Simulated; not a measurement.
# TbCl6, PBE: a self-consistent calculation at fixed positions

Program: an electronic-structure code (development build), plane waves with its own PAW datasets. The system is an isolated atom, molecule or cluster in a periodic box.

## Input

Lengths are in Å, energies in eV and positions fractional. Keys for the starting density, mixing and convergence are left out.

```yaml
crystal:
  lattice:
    - [16.641801, 0.0, 0.0]
    - [0.0, 16.393963, 0.0]
    - [0.0, 0.0, 16.617735]
  atoms:
    - { symbol: Tb, position: [0.498724914, 0.502480469, 0.500186656], spin: 0.69 }
    - { symbol: Cl, position: [0.487031873, 0.445686072, 0.669975841], spin: 0.69 }
    - { symbol: Cl, position: [0.329546899, 0.545371244, 0.502856692], spin: 0.69 }
    - { symbol: Cl, position: [0.510775638, 0.553736353, 0.330024159], spin: 0.69 }
    - { symbol: Cl, position: [0.670453101, 0.452703056, 0.497288063], spin: 0.69 }
    - { symbol: Cl, position: [0.454358803, 0.334528879, 0.445374842], spin: 0.69 }
    - { symbol: Cl, position: [0.543662045, 0.665471121, 0.55494284], spin: 0.69 }
kpoints:
  mp_grid: { grid: [1, 1, 1], shift: [0.0, 0.0, 0.0] }
magnetization:
  spin_polarized: true
scf:
  occupations: { method: fermi_dirac }
  lower_state_search: "off"
hamiltonian:
  pseudopotentials: { kind: paw }
  xc: pbe
basis:
  ecutwfc: 420
```

## Result

- Free energy: -16424.9561 eV per cell, -2346.4223 eV per atom (its zero depends on the PAW datasets)
- Valence electrons: 61
- Spin: collinear
- Total spin moment of the cell: about 8.9 μB

Electrons near each atom are the smooth valence density's integral over a sphere (radii in Å: Tb 1.40, Cl 1.28). The spheres may overlap, only waves up to 11 Å⁻¹ are summed, and the values aren't ionic charges. The spin moments are the program's own, from other spheres that don't overlap.

| Atom | Electrons | Spin moment, μB |
|---|---|---|
| Tb 1 | 16.34 | 5.92 |
| Cl 2 | 5.97 | 0.46 |
| Cl 3 | 5.99 | 0.41 |
| Cl 4 | 5.97 | 0.44 |
| Cl 5 | 5.97 | 0.46 |
| Cl 6 | 5.96 | 0.47 |
| Cl 7 | 5.98 | 0.42 |

Long-wave Fourier components of the smooth valence density, as its integral over the cell times exp(-iG·r), in electrons:

| h k l | d, Å | Re | Im |
|---|---|---|---|
| 1 0 0 | 16.642 | -51.8 | -0.33 |
| 0 0 1 | 16.618 | -51.6 | 0.04 |
| 0 1 0 | 16.394 | -51.3 | 0.19 |
| 1 0 1 | 11.759 | 42.7 | 0.23 |
| 1 0 -1 | 11.759 | 43.1 | 0.30 |
| 1 1 0 | 11.679 | 43.0 | 0.05 |
| 1 -1 0 | 11.679 | 43.3 | 0.54 |
| 0 1 1 | 11.671 | 43.1 | -0.22 |
| 0 1 -1 | 11.671 | 43.2 | -0.17 |
| 1 1 1 | 9.555 | -36.1 | 0.02 |
| 1 1 -1 | 9.555 | -35.1 | -0.01 |
| 1 -1 1 | 9.555 | -35.5 | -0.46 |
| 1 -1 -1 | 9.555 | -34.9 | -0.52 |
| 2 0 0 | 8.321 | 33.6 | 0.59 |

This state isn't known to be the ground state.
